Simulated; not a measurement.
# In2Yb2, r2SCAN +U: a self-consistent calculation at fixed positions

Program: an electronic-structure code (development build), plane waves with its own PAW datasets. The cell is a known structure type with other elements put in, at an estimated volume. It was generated, and needn't be a real material.

## Input

Lengths are in Å, energies in eV and positions fractional. Keys for the starting density, mixing and convergence are left out.

```yaml
crystal:
  lattice:
    - [7.37518124, 0.0, 0.0]
    - [0.0, 3.68759062, 0.0]
    - [0.0, 0.0, 3.68759062]
  atoms:
    - { symbol: In, position: [0.25, 0.5, 0.5] }
    - { symbol: In, position: [0.75, 0.5, 0.5] }
    - { symbol: Yb, position: [0.0, 0.0, 0.0], spin: 1.0 }
    - { symbol: Yb, position: [0.5, 0.0, 0.0], spin: -1.0 }
kpoints:
  mp_grid: { grid: [3, 5, 5], shift: [0.5, 0.5, 0.5] }
magnetization:
  spin_polarized: true
scf:
  occupations: { method: methfessel_paxton, width: 0.0817 }
hamiltonian:
  pseudopotentials: { kind: paw }
  xc: r2scan
  hubbard:
    projectors: atomic
    sites: [{ species: Yb, l: f, u: 5.19, j: 0.81 }]
basis:
  ecutwfc: 500
```

## Result

- Free energy: -38837.0935 eV per cell, -9709.2734 eV per atom (its zero depends on the PAW datasets)
- Energy extrapolated to zero smearing: -38837.0937 eV per cell
- Valence electrons: 74
- k-points at the start of the run: 12
- Spin: collinear, with every site's spin moment under 0.01 μB

Electrons near each atom are the smooth valence density's integral over a sphere (radii in Å: In 1.40, Yb 1.40). The spheres may overlap, only waves up to 11 Å⁻¹ are summed, and the values aren't ionic charges.

| Atom | Electrons |
|---|---|
| In 1 | 11.57 |
| In 2 | 11.57 |
| Yb 3 | 22.14 |
| Yb 4 | 22.14 |

Long-wave Fourier components of the smooth valence density, as its integral over the cell times exp(-iG·r), in electrons:

| h k l | d, Å | Re | Im |
|---|---|---|---|
| 0 0 1 | 3.688 | 18.9 | 0.00 |
| 0 1 0 | 3.688 | 18.9 | 0.00 |
| 2 0 0 | 3.688 | 18.8 | 0.00 |
| 0 1 1 | 2.607 | 43.3 | 0.00 |
| 0 1 -1 | 2.607 | 43.3 | 0.00 |
| 2 0 1 | 2.607 | 43.3 | 0.00 |
| 2 0 -1 | 2.607 | 43.3 | 0.00 |
| 2 1 0 | 2.607 | 43.3 | 0.00 |
| 2 -1 0 | 2.607 | 43.3 | 0.00 |
| 2 1 1 | 2.129 | 15.5 | 0.00 |
| 2 1 -1 | 2.129 | 15.5 | 0.00 |
| 2 -1 1 | 2.129 | 15.5 | 0.00 |
| 2 -1 -1 | 2.129 | 15.5 | 0.00 |
| 0 0 2 | 1.844 | 30.2 | 0.00 |

This state isn't known to be the ground state.
